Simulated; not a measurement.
# Ir6Sn5B2, a composed functional: a self-consistent calculation at fixed positions

Program: an electronic-structure code (development build), plane waves with its own PAW datasets. The cell is disordered. It was generated, and needn't be a real material.

## Input

Lengths are in Å, energies in eV and positions fractional. Keys for the starting density, mixing and convergence are left out.

```yaml
crystal:
  lattice:
    - [6.880957, 0.587015, -0.120116]
    - [1.127013, 4.565861, 0.43407]
    - [-0.509569, -1.150144, 7.573921]
  atoms:
    - { symbol: Ir, position: [0.218256, 0.538945, 0.86241] }
    - { symbol: Ir, position: [0.947903, 0.732911, 0.574185] }
    - { symbol: Ir, position: [0.418714, 0.83858, 0.377377] }
    - { symbol: Ir, position: [0.593391, 0.563766, 0.015701] }
    - { symbol: Ir, position: [0.372025, 0.952769, 0.73637] }
    - { symbol: Ir, position: [0.801805, 0.341129, 0.365536] }
    - { symbol: Sn, position: [0.083828, 0.091237, 0.035651] }
    - { symbol: Sn, position: [0.462628, 0.133842, 0.096034] }
    - { symbol: Sn, position: [0.742674, 0.039772, 0.843188] }
    - { symbol: Sn, position: [0.20807, 0.431539, 0.334719] }
    - { symbol: Sn, position: [0.861291, 0.809991, 0.184745] }
    - { symbol: B, position: [0.957899, 0.225173, 0.662417] }
    - { symbol: B, position: [0.506001, 0.442245, 0.62923] }
kpoints:
  mp_grid: { grid: [3, 4, 3], shift: [0.5, 0.0, 0.0] }
magnetization:
  spin_polarized: false
scf:
  occupations: { method: fermi_dirac }
  lower_state_search: "off"
hamiltonian:
  pseudopotentials: { kind: paw }
  xc:
    exchange: { pbe: { weight: 1.0, kappa: 0.702, mu: 0.2634 } }
    correlation: pbe
basis:
  ecutwfc: 420
```

## Result

- Free energy: -102566.1440 eV per cell, -7889.7034 eV per atom (its zero depends on the PAW datasets)
- Energy extrapolated to zero smearing: -102565.9581 eV per cell
- Valence electrons: 178
- k-points at the start of the run: 19
- Spin: not polarised

Electrons near each atom are the smooth valence density's integral over a sphere (radii in Å: Ir 1.40, Sn 1.40, B 1.15). The spheres may overlap, only waves up to 11 Å⁻¹ are summed, and the values aren't ionic charges.

| Atom | Electrons |
|---|---|
| Ir 1 | 15.86 |
| Ir 2 | 15.84 |
| Ir 3 | 15.76 |
| Ir 4 | 16.04 |
| Ir 5 | 15.79 |
| Ir 6 | 15.78 |
| Sn 7 | 12.44 |
| Sn 8 | 12.75 |
| Sn 9 | 12.52 |
| Sn 10 | 12.47 |
| Sn 11 | 12.58 |
| B 12 | 2.34 |
| B 13 | 2.19 |

Long-wave Fourier components of the smooth valence density, as its integral over the cell times exp(-iG·r), in electrons:

| h k l | d, Å | Re | Im |
|---|---|---|---|
| 0 0 1 | 7.636 | 13.9 | -7.43 |
| 1 0 0 | 6.528 | -5.03 | -3.98 |
| 1 0 -1 | 5.165 | -23.3 | -0.49 |
| 1 0 1 | 4.781 | -2.77 | -1.67 |
| 0 1 0 | 4.473 | 4.93 | 12.0 |
| 1 1 0 | 4.388 | -6.74 | 2.04 |
| 1 1 -1 | 3.968 | 17.7 | 2.08 |
| 0 1 -1 | 3.932 | 14.4 | -20.0 |
| 0 0 2 | 3.818 | 0.41 | 15.6 |
| 0 1 1 | 3.791 | -1.20 | -1.25 |
| 1 1 1 | 3.659 | -5.15 | 8.33 |
| 1 0 -2 | 3.414 | -7.28 | 14.3 |
| 2 0 0 | 3.264 | -3.51 | 19.2 |
| 1 -1 0 | 3.246 | -8.07 | 2.32 |

This state isn't known to be the ground state.
